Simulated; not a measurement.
# Bi5Sr2B4, r2SCAN: a self-consistent calculation at fixed positions

Program: an electronic-structure code (development build), plane waves with its own PAW datasets. The cell is a known structure type with other elements put in, then strained and with its atoms displaced. It was generated, and needn't be a real material.

## Input

Lengths are in Å, energies in eV and positions fractional. Keys for the starting density, mixing and convergence are left out.

```yaml
crystal:
  lattice:
    - [-6.73227, 0.07794, 0.159076]
    - [3.199144, -0.06864, 6.757665]
    - [3.295711, 6.042324, -0.105076]
  atoms:
    - { symbol: Bi, position: [0.224693, 0.425134, 0.511618] }
    - { symbol: Bi, position: [0.759039, 0.557583, 0.452547] }
    - { symbol: Bi, position: [0.980531, 0.993209, 0.456844] }
    - { symbol: Bi, position: [0.541405, 0.01729, 0.507187] }
    - { symbol: Bi, position: [0.470981, 0.99589, 0.949544] }
    - { symbol: Sr, position: [0.171421, 0.297373, 0.998617] }
    - { symbol: Sr, position: [0.876162, 0.732953, 0.010164] }
    - { symbol: B, position: [0.497382, 0.246381, 0.657698] }
    - { symbol: B, position: [0.79883, 0.228861, 0.36818] }
    - { symbol: B, position: [0.520518, 0.747884, 0.314871] }
    - { symbol: B, position: [0.230027, 0.740966, 0.664265] }
kpoints:
  mp_grid: { grid: [3, 3, 3], shift: [0.5, 0.0, 0.0] }
magnetization:
  spin_polarized: false
scf:
  occupations: { method: fermi_dirac }
  lower_state_search: "off"
hamiltonian:
  pseudopotentials: { kind: paw }
  xc: r2scan
basis:
  ecutwfc: 500
```

## Result

- Free energy: -69781.4855 eV per cell, -6343.7714 eV per atom (its zero depends on the PAW datasets)
- Energy extrapolated to zero smearing: -69781.3907 eV per cell
- Valence electrons: 107
- k-points at the start of the run: 14
- Spin: not polarised

Electrons near each atom are the smooth valence density's integral over a sphere (radii in Å: Bi 1.40, Sr 1.40, B 1.15). The spheres may overlap, only waves up to 11 Å⁻¹ are summed, and the values aren't ionic charges.

| Atom | Electrons |
|---|---|
| Bi 1 | 12.97 |
| Bi 2 | 12.96 |
| Bi 3 | 12.98 |
| Bi 4 | 13.02 |
| Bi 5 | 12.86 |
| Sr 6 | 7.95 |
| Sr 7 | 7.95 |
| B 8 | 2.49 |
| B 9 | 2.61 |
| B 10 | 2.42 |
| B 11 | 2.35 |

Long-wave Fourier components of the smooth valence density, as its integral over the cell times exp(-iG·r), in electrons:

| h k l | d, Å | Re | Im |
|---|---|---|---|
| 0 1 0 | 6.831 | 12.2 | -1.49 |
| 0 0 1 | 6.080 | -27.0 | -2.03 |
| 1 0 0 | 5.528 | -3.99 | 1.38 |
| 1 0 -1 | 5.452 | -13.2 | -0.11 |
| 1 -1 0 | 5.377 | 0.97 | 1.18 |
| 1 -1 -1 | 5.273 | -6.92 | 3.50 |
| 0 1 -1 | 4.563 | 3.44 | 0.13 |
| 0 1 1 | 4.521 | 8.34 | 6.23 |
| 1 1 0 | 3.683 | -24.8 | 4.56 |
| 1 1 -1 | 3.672 | -5.78 | 0.65 |
| 1 -2 0 | 3.551 | -28.3 | -0.26 |
| 1 -2 -1 | 3.510 | -6.68 | 1.30 |
| 0 2 0 | 3.416 | 22.8 | 1.73 |
| 1 0 1 | 3.412 | 3.96 | -11.7 |

This state isn't known to be the ground state.
